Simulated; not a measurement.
# Bi4Mg2Ga2, r2SCAN: a self-consistent calculation at fixed positions

Program: an electronic-structure code (development build), plane waves with its own PAW datasets. The cell is a known structure type with other elements put in, at an estimated volume. It was generated, and needn't be a real material.

## Input

Lengths are in Å, energies in eV and positions fractional. Keys for the starting density, mixing and convergence are left out.

```yaml
crystal:
  lattice:
    - [2.502845, 4.335054, 0.0]
    - [-2.502845, 4.335054, 0.0]
    - [0.0, 0.0, 9.712052]
  atoms:
    - { symbol: Bi, position: [0.3333, 0.3334, 0.08837] }
    - { symbol: Bi, position: [0.6666, 0.6667, 0.58837] }
    - { symbol: Bi, position: [0.3333, 0.3334, 0.41163] }
    - { symbol: Bi, position: [0.6667, 0.6667, 0.91163] }
    - { symbol: Mg, position: [0.6667, 0.6666, 0.25] }
    - { symbol: Mg, position: [0.3334, 0.3333, 0.75] }
    - { symbol: Ga, position: [0.0, 0.0, 0.0] }
    - { symbol: Ga, position: [0.0, 0.0, 0.5] }
kpoints:
  mp_grid: { grid: [4, 4, 2], shift: [0.0, 0.0, 0.0] }
magnetization:
  spin_polarized: false
scf:
  occupations: { method: fermi_dirac }
  lower_state_search: "off"
hamiltonian:
  pseudopotentials: { kind: paw }
  xc: r2scan
basis:
  ecutwfc: 500
```

## Result

- Free energy: -61075.2221 eV per cell, -7634.4028 eV per atom (its zero depends on the PAW datasets)
- Energy extrapolated to zero smearing: -61075.1271 eV per cell
- Valence electrons: 106
- k-points at the start of the run: 20
- Spin: not polarised

Electrons near each atom are the smooth valence density's integral over a sphere (radii in Å: Bi 1.40, Mg 1.40, Ga 1.40). The spheres may overlap, only waves up to 11 Å⁻¹ are summed, and the values aren't ionic charges.

| Atom | Electrons |
|---|---|
| Bi 1 | 12.90 |
| Bi 2 | 12.90 |
| Bi 3 | 12.90 |
| Bi 4 | 12.90 |
| Mg 5 | 8.73 |
| Mg 6 | 8.73 |
| Ga 7 | 11.86 |
| Ga 8 | 11.86 |

Long-wave Fourier components of the smooth valence density, as its integral over the cell times exp(-iG·r), in electrons:

| h k l | d, Å | Re | Im |
|---|---|---|---|
| 0 0 2 | 4.856 | 25.7 | 0.00 |
| 0 1 0 | 4.335 | -8.16 | 0.00 |
| 1 0 0 | 4.335 | -8.15 | 0.00 |
| 1 1 0 | 4.335 | -8.15 | 0.00 |
| 0 1 1 | 3.959 | -4.91 | 0.01 |
| 0 1 -1 | 3.959 | 4.91 | -0.01 |
| 1 0 1 | 3.959 | -4.90 | 0.00 |
| 1 0 -1 | 3.959 | 4.91 | 0.01 |
| 1 1 1 | 3.959 | 4.90 | 0.00 |
| 1 1 -1 | 3.959 | -4.91 | 0.01 |
| 0 1 2 | 3.234 | 18.5 | 0.00 |
| 0 1 -2 | 3.234 | 18.5 | 0.00 |
| 1 0 2 | 3.234 | 18.5 | 0.00 |
| 1 0 -2 | 3.234 | 18.5 | -0.01 |

This state isn't known to be the ground state.
